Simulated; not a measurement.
# Cs2InAgCl6, PBE: a self-consistent calculation at fixed positions

Program: an electronic-structure code (development build), plane waves with its own PAW datasets. The cell matches entry 1546186 of the Crystallography Open Database, at 1.040 times its volume per atom.

## Input

Lengths are in Å, energies in eV and positions fractional. Keys for the starting density, mixing and convergence are left out.

```yaml
crystal:
  lattice:
    - [0.0, 5.303114, 5.303114]
    - [5.303114, 0.0, 5.303114]
    - [5.303114, 5.303114, 0.0]
  atoms:
    - { symbol: Cs, position: [0.25, 0.25, 0.25] }
    - { symbol: Cs, position: [0.75, 0.75, 0.75] }
    - { symbol: In, position: [0.0, 0.0, 0.0] }
    - { symbol: Ag, position: [0.5, 0.5, 0.5] }
    - { symbol: Cl, position: [0.76021, 0.23979, 0.23979] }
    - { symbol: Cl, position: [0.23979, 0.76021, 0.23979] }
    - { symbol: Cl, position: [0.23979, 0.76021, 0.76021] }
    - { symbol: Cl, position: [0.76021, 0.23979, 0.76021] }
    - { symbol: Cl, position: [0.23979, 0.23979, 0.76021] }
    - { symbol: Cl, position: [0.76021, 0.76021, 0.23979] }
kpoints:
  mp_grid: { grid: [3, 3, 3], shift: [0.0, 0.0, 0.0] }
magnetization:
  spin_polarized: false
scf:
  occupations: { method: fermi_dirac }
  lower_state_search: "off"
hamiltonian:
  pseudopotentials: { kind: paw }
  xc: pbe
basis:
  ecutwfc: 420
```

## Result

- Free energy: -31020.8355 eV per cell, -3102.0835 eV per atom (its zero depends on the PAW datasets)
- Energy extrapolated to zero smearing: -31020.8350 eV per cell
- Valence electrons: 92
- k-points at the start of the run: 4
- Spin: not polarised

Electrons near each atom are the smooth valence density's integral over a sphere (radii in Å: Cs 1.40, In 1.40, Ag 1.40, Cl 1.28). The spheres may overlap, only waves up to 11 Å⁻¹ are summed, and the values aren't ionic charges.

| Atom | Electrons |
|---|---|
| Cs 1 | 6.68 |
| Cs 2 | 6.68 |
| In 3 | 11.35 |
| Ag 4 | 17.82 |
| Cl 5 | 6.22 |
| Cl 6 | 6.22 |
| Cl 7 | 6.22 |
| Cl 8 | 6.22 |
| Cl 9 | 6.22 |
| Cl 10 | 6.22 |

Long-wave Fourier components of the smooth valence density, as its integral over the cell times exp(-iG·r), in electrons:

| h k l | d, Å | Re | Im |
|---|---|---|---|
| 0 0 1 | 6.123 | -3.69 | 0.00 |
| 0 1 0 | 6.123 | -3.69 | 0.00 |
| 1 0 0 | 6.123 | -3.69 | 0.00 |
| 1 1 1 | 6.123 | -3.69 | 0.00 |
| 0 1 1 | 5.303 | 26.1 | 0.00 |
| 1 0 1 | 5.303 | 26.1 | 0.00 |
| 1 1 0 | 5.303 | 26.1 | 0.00 |
| 0 1 -1 | 3.750 | 22.7 | 0.00 |
| 1 0 -1 | 3.750 | 22.7 | 0.00 |
| 1 1 2 | 3.750 | 22.7 | 0.00 |
| 1 2 1 | 3.750 | 22.7 | 0.00 |
| 1 -1 0 | 3.750 | 22.7 | 0.00 |
| 2 1 1 | 3.750 | 22.7 | 0.00 |
| 0 1 2 | 3.198 | -5.85 | 0.00 |

This state isn't known to be the ground state.
